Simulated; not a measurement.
# Tl4Cl12Tb2Mo2, r2SCAN: a self-consistent calculation at fixed positions

Program: an electronic-structure code (development build), plane waves with its own PAW datasets. The cell is disordered. It was generated, and needn't be a real material.

## Input

Lengths are in Å, energies in eV and positions fractional. Keys for the starting density, mixing and convergence are left out.

```yaml
crystal:
  lattice:
    - [8.867104, 0.032249, 0.502543]
    - [0.723274, 7.852103, -0.632685]
    - [1.254143, -0.827849, 8.153104]
  atoms:
    - { symbol: Tl, position: [0.782677, 0.360171, 0.011614], spin: 0.0 }
    - { symbol: Tl, position: [0.003804, 0.508852, 0.511088], spin: 0.0 }
    - { symbol: Tl, position: [0.932174, 0.69946, 0.896408], spin: 0.0 }
    - { symbol: Tl, position: [0.797895, 0.691706, 0.293526], spin: 0.0 }
    - { symbol: Cl, position: [0.826794, 0.861754, 0.631305], spin: 0.0 }
    - { symbol: Cl, position: [0.44896, 0.384906, 0.635355], spin: 0.0 }
    - { symbol: Cl, position: [0.319138, 0.701895, 0.871485], spin: 0.0 }
    - { symbol: Cl, position: [0.090011, 0.804559, 0.169113], spin: 0.0 }
    - { symbol: Cl, position: [0.875825, 0.039529, 0.124128], spin: 0.0 }
    - { symbol: Cl, position: [0.07189, 0.074961, 0.845525], spin: 0.0 }
    - { symbol: Cl, position: [0.950977, 0.070379, 0.420341], spin: 0.0 }
    - { symbol: Cl, position: [0.223299, 0.190988, 0.430315], spin: 0.0 }
    - { symbol: Cl, position: [0.596857, 0.722055, 0.051646], spin: 0.0 }
    - { symbol: Cl, position: [0.339469, 0.940625, 0.17001], spin: 0.0 }
    - { symbol: Cl, position: [0.125387, 0.86266, 0.547825], spin: 0.0 }
    - { symbol: Cl, position: [0.758471, 0.307821, 0.656429], spin: 0.0 }
    - { symbol: Tb, position: [0.328285, 0.457804, 0.15927], spin: 6.0 }
    - { symbol: Tb, position: [0.484477, 0.055705, 0.818324], spin: 6.0 }
    - { symbol: Mo, position: [0.5684, 0.067555, 0.365886], spin: 2.0 }
    - { symbol: Mo, position: [0.447385, 0.707417, 0.502345], spin: -2.0 }
kpoints:
  mp_grid: { grid: [2, 3, 3], shift: [0.0, 0.5, 0.5] }
magnetization:
  spin_polarized: true
scf:
  occupations: { method: fermi_dirac }
hamiltonian:
  pseudopotentials: { kind: paw }
  xc: r2scan
basis:
  ecutwfc: 500
```

## Result

- Free energy: -88688.5055 eV per cell, -4434.4253 eV per atom (its zero depends on the PAW datasets)
- Energy extrapolated to zero smearing: -88688.3115 eV per cell
- Valence electrons: 202
- k-points at the start of the run: 10
- Spin: collinear

Electrons near each atom are the smooth valence density's integral over a sphere (radii in Å: Tl 1.40, Cl 1.28, Tb 1.40, Mo 1.40). The spheres may overlap, only waves up to 11 Å⁻¹ are summed, and the values aren't ionic charges. The spin moments are the program's own, from other spheres that don't overlap.

| Atom | Electrons | Spin moment, μB |
|---|---|---|
| Tl 1 | 11.17 | 0.02 |
| Tl 2 | 11.18 | 0.00 |
| Tl 3 | 11.18 | 0.00 |
| Tl 4 | 11.22 | 0.01 |
| Cl 5 | 6.21 | 0.00 |
| Cl 6 | 6.17 | -0.04 |
| Cl 7 | 6.19 | -0.08 |
| Cl 8 | 6.20 | -0.12 |
| Cl 9 | 6.18 | -0.13 |
| Cl 10 | 6.13 | -0.14 |
| Cl 11 | 6.12 | -0.51 |
| Cl 12 | 6.15 | -0.11 |
| Cl 13 | 6.21 | -0.03 |
| Cl 14 | 6.19 | -0.09 |
| Cl 15 | 6.16 | 0.02 |
| Cl 16 | 6.16 | -0.15 |
| Tb 17 | 16.52 | 5.62 |
| Tb 18 | 16.47 | 5.75 |
| Mo 19 | 12.04 | 3.43 |
| Mo 20 | 12.10 | -3.48 |

Long-wave Fourier components of the smooth valence density, as its integral over the cell times exp(-iG·r), in electrons:

| h k l | d, Å | Re | Im |
|---|---|---|---|
| 1 0 0 | 8.618 | -7.24 | 3.32 |
| 0 0 1 | 7.968 | -3.35 | -8.93 |
| 0 1 0 | 7.739 | 7.21 | 17.3 |
| 1 0 1 | 6.643 | -5.48 | 2.06 |
| 1 1 0 | 6.166 | -6.48 | 13.0 |
| 0 1 -1 | 6.158 | -9.97 | -7.98 |
| 1 -1 0 | 5.422 | -8.17 | -7.77 |
| 1 0 -1 | 5.287 | 1.77 | 3.91 |
| 1 -1 1 | 5.189 | 13.3 | -26.2 |
| 0 1 1 | 5.095 | 1.41 | 7.99 |
| 1 1 1 | 4.904 | 12.5 | 1.88 |
| 1 1 -1 | 4.849 | 2.45 | 0.37 |
| 2 0 0 | 4.309 | 16.8 | 32.6 |
| 2 0 1 | 4.207 | -15.4 | 35.6 |

This state isn't known to be the ground state. An open f shell has many self-consistent states, and a run often ends in a higher one.
